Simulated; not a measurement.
# CrCl6Mg, PBE: a self-consistent calculation at fixed positions

Program: an electronic-structure code (development build), plane waves with its own PAW datasets. The cell is a known structure type with other elements put in, then strained and with its atoms displaced. It was generated, and needn't be a real material.

## Input

Lengths are in Å, energies in eV and positions fractional. Keys for the starting density, mixing and convergence are left out.

```yaml
crystal:
  lattice:
    - [6.426328, 0.1984, -0.041428]
    - [-3.041344, 5.583219, 0.077001]
    - [-0.150197, -3.732345, 5.592536]
  atoms:
    - { symbol: Cr, position: [0.011234, 0.991655, 0.975585] }
    - { symbol: Cl, position: [0.24415, 0.898769, 0.756353] }
    - { symbol: Cl, position: [0.863735, 0.085828, 0.763642] }
    - { symbol: Cl, position: [0.642839, 0.490441, 0.751193] }
    - { symbol: Cl, position: [0.738869, 0.092667, 0.228978] }
    - { symbol: Cl, position: [0.165224, 0.922453, 0.240995] }
    - { symbol: Cl, position: [0.361956, 0.513994, 0.251045] }
    - { symbol: Mg, position: [0.472281, 0.944478, 0.462135] }
kpoints:
  mp_grid: { grid: [4, 4, 3], shift: [0.0, 0.5, 0.0] }
magnetization:
  spin_polarized: false
scf:
  occupations: { method: fermi_dirac }
  lower_state_search: "off"
hamiltonian:
  pseudopotentials: { kind: paw }
  xc: pbe
basis:
  ecutwfc: 420
```

## Result

- Free energy: -11785.7695 eV per cell, -1473.2212 eV per atom (its zero depends on the PAW datasets)
- Energy extrapolated to zero smearing: -11785.5990 eV per cell
- Valence electrons: 66
- k-points at the start of the run: 24
- Spin: not polarised

Electrons near each atom are the smooth valence density's integral over a sphere (radii in Å: Cr 1.40, Cl 1.28, Mg 1.40). The spheres may overlap, only waves up to 11 Å⁻¹ are summed, and the values aren't ionic charges.

| Atom | Electrons |
|---|---|
| Cr 1 | 13.36 |
| Cl 2 | 6.21 |
| Cl 3 | 6.25 |
| Cl 4 | 6.13 |
| Cl 5 | 6.16 |
| Cl 6 | 6.24 |
| Cl 7 | 6.26 |
| Mg 8 | 9.23 |

Long-wave Fourier components of the smooth valence density, as its integral over the cell times exp(-iG·r), in electrons:

| h k l | d, Å | Re | Im |
|---|---|---|---|
| 0 0 1 | 5.629 | 5.36 | -0.31 |
| 1 0 0 | 5.430 | 2.61 | -2.78 |
| 0 1 -1 | 5.345 | 4.97 | -2.11 |
| 1 -1 0 | 5.215 | 4.52 | -0.21 |
| 0 1 0 | 4.754 | 26.3 | 3.60 |
| 1 0 -1 | 4.750 | 25.8 | -3.91 |
| 1 -1 1 | 4.532 | 25.5 | 2.25 |
| 1 0 1 | 3.397 | 12.1 | 5.50 |
| 1 -1 -1 | 3.371 | 10.6 | -6.08 |
| 0 1 -2 | 3.354 | 11.6 | -3.17 |
| 1 1 -1 | 3.349 | 8.53 | -0.02 |
| 2 -1 0 | 3.208 | 7.04 | -1.55 |
| 1 -2 1 | 3.175 | 4.73 | -1.76 |
| 0 1 1 | 2.929 | 4.07 | -2.40 |

This state isn't known to be the ground state.
